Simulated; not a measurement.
# Ag4NiSi2Se7, PBE: a self-consistent calculation at fixed positions

Program: an electronic-structure code (development build), plane waves with its own PAW datasets. The cell is a known structure type with other elements put in, then strained and with its atoms displaced. It was generated, and needn't be a real material.

## Input

Lengths are in Å, energies in eV and positions fractional. Keys for the starting density, mixing and convergence are left out.

```yaml
crystal:
  lattice:
    - [-0.014165, 5.946553, -0.037398]
    - [6.426429, -2.988674, -0.065895]
    - [1.494067, 0.053509, -9.051832]
  atoms:
    - { symbol: Ag, position: [0.717892, 0.393172, 0.875205] }
    - { symbol: Ag, position: [0.318675, 0.573743, 0.139007] }
    - { symbol: Ni, position: [0.997619, 0.003409, 0.984071] }
    - { symbol: Ag, position: [0.158946, 0.270753, 0.557143] }
    - { symbol: Ag, position: [0.876046, 0.730713, 0.429033] }
    - { symbol: Si, position: [0.425039, 0.87439, 0.708352] }
    - { symbol: Si, position: [0.572183, 0.16379, 0.292198] }
    - { symbol: Se, position: [0.068862, 0.577088, 0.655325] }
    - { symbol: Se, position: [0.515793, 0.411944, 0.347857] }
    - { symbol: Se, position: [0.332273, 0.135047, 0.780129] }
    - { symbol: Se, position: [0.205787, 0.872731, 0.20958] }
    - { symbol: Se, position: [0.575874, 0.697735, 0.926107] }
    - { symbol: Se, position: [0.887131, 0.281301, 0.107518] }
    - { symbol: Se, position: [0.750716, 0.035751, 0.495113] }
kpoints:
  mp_grid: { grid: [4, 3, 2], shift: [0.0, 0.5, 0.5] }
magnetization:
  spin_polarized: false
scf:
  occupations: { method: fermi_dirac }
  lower_state_search: "off"
hamiltonian:
  pseudopotentials: { kind: paw }
  xc: pbe
basis:
  ecutwfc: 420
```

## Result

- Free energy: -75758.0709 eV per cell, -5411.2908 eV per atom (its zero depends on the PAW datasets)
- Energy extrapolated to zero smearing: -75757.9158 eV per cell
- Valence electrons: 214
- k-points at the start of the run: 12
- Spin: not polarised

Electrons near each atom are the smooth valence density's integral over a sphere (radii in Å: Ag 1.40, Ni 1.38, Si 1.40, Se 1.40). The spheres may overlap, only waves up to 11 Å⁻¹ are summed, and the values aren't ionic charges.

| Atom | Electrons |
|---|---|
| Ag 1 | 18.12 |
| Ag 2 | 18.25 |
| Ni 3 | 17.14 |
| Ag 4 | 18.16 |
| Ag 5 | 18.07 |
| Si 6 | 3.23 |
| Si 7 | 3.74 |
| Se 8 | 15.03 |
| Se 9 | 15.35 |
| Se 10 | 15.16 |
| Se 11 | 14.99 |
| Se 12 | 15.11 |
| Se 13 | 15.14 |
| Se 14 | 15.14 |

Long-wave Fourier components of the smooth valence density, as its integral over the cell times exp(-iG·r), in electrons:

| h k l | d, Å | Re | Im |
|---|---|---|---|
| 0 0 1 | 9.031 | 6.38 | -3.59 |
| 0 1 0 | 6.320 | -11.7 | -8.77 |
| 0 1 1 | 5.667 | 14.7 | 5.94 |
| 1 -1 0 | 5.395 | 17.1 | -3.33 |
| 1 0 0 | 5.366 | 16.2 | -1.51 |
| 1 0 1 | 4.798 | -13.1 | 2.19 |
| 0 1 -1 | 4.797 | -16.5 | 0.44 |
| 1 -1 -1 | 4.767 | -12.7 | 5.44 |
| 0 0 2 | 4.515 | 21.3 | 2.40 |
| 1 -1 1 | 4.507 | 2.89 | 2.84 |
| 1 0 -1 | 4.448 | -7.18 | -1.47 |
| 0 1 2 | 4.024 | 8.46 | 2.62 |
| 1 0 2 | 3.612 | -20.0 | 4.08 |
| 1 -1 -2 | 3.576 | -13.6 | 1.66 |

This state isn't known to be the ground state.
